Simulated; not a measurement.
# Sr2Tl2Sb2F2, r2SCAN with spin-orbit coupling: a self-consistent calculation at fixed positions

Program: an electronic-structure code (development build), plane waves with its own PAW datasets. The cell is a known structure type with other elements put in, at an estimated volume. It was generated, and needn't be a real material.

## Input

Lengths are in Å, energies in eV and positions fractional. Keys for the starting density, mixing and convergence are left out.

```yaml
crystal:
  lattice:
    - [4.533566, 0.0, 0.0]
    - [0.0, 4.533566, 0.0]
    - [0.0, 0.0, 9.642937]
  atoms:
    - { symbol: Sr, position: [0.25, 0.25, 0.35865] }
    - { symbol: Sr, position: [0.75, 0.75, 0.64135] }
    - { symbol: Tl, position: [0.25, 0.75, 0.0] }
    - { symbol: Tl, position: [0.75, 0.25, 0.0] }
    - { symbol: Sb, position: [0.25, 0.25, 0.81486] }
    - { symbol: Sb, position: [0.75, 0.75, 0.18514] }
    - { symbol: F, position: [0.25, 0.75, 0.5] }
    - { symbol: F, position: [0.75, 0.25, 0.5] }
kpoints:
  mp_grid: { grid: [4, 4, 2], shift: [0.5, 0.5, 0.0] }
magnetization:
  noncollinear: true
  spin_orbit: true
scf:
  occupations: { method: fermi_dirac }
hamiltonian:
  pseudopotentials: { kind: paw_fr }
  xc: r2scan
basis:
  ecutwfc: 500
```

## Result

- Free energy: -44556.1990 eV per cell, -5569.5249 eV per atom (its zero depends on the PAW datasets)
- Energy extrapolated to zero smearing: -44556.1570 eV per cell
- Valence electrons: 90
- k-points at the start of the run: 6
- Spin: spinor wavefunctions, with every site's spin moment under 0.01 μB

Electrons near each atom are the smooth valence density's integral over a sphere (radii in Å: Sr 1.40, Tl 1.40, Sb 1.40, F 0.96). The spheres may overlap, only waves up to 11 Å⁻¹ are summed, and the values aren't ionic charges.

| Atom | Electrons |
|---|---|
| Sr 1 | 7.93 |
| Sr 2 | 7.93 |
| Tl 3 | 11.52 |
| Tl 4 | 11.52 |
| Sb 5 | 13.24 |
| Sb 6 | 13.24 |
| F 7 | 6.71 |
| F 8 | 6.71 |

Long-wave Fourier components of the smooth valence density, as its integral over the cell times exp(-iG·r), in electrons:

| h k l | d, Å | Re | Im |
|---|---|---|---|
| 0 0 1 | 9.643 | 10.3 | 0.00 |
| 0 0 2 | 4.822 | 13.5 | 0.00 |
| 0 1 1 | 4.103 | 10.8 | 0.00 |
| 0 1 -1 | 4.103 | -10.8 | 0.00 |
| 1 0 1 | 4.103 | 10.8 | 0.00 |
| 1 0 -1 | 4.103 | -10.8 | 0.00 |
| 0 1 2 | 3.303 | 24.0 | 0.00 |
| 0 1 -2 | 3.303 | -24.0 | 0.00 |
| 1 0 2 | 3.303 | 24.0 | 0.00 |
| 1 0 -2 | 3.303 | -24.0 | 0.00 |
| 0 0 3 | 3.214 | -5.42 | 0.00 |
| 1 1 0 | 3.206 | -2.19 | 0.00 |
| 1 -1 0 | 3.206 | 2.19 | 0.00 |
| 1 1 1 | 3.042 | 1.73 | 0.00 |

This state isn't known to be the ground state.
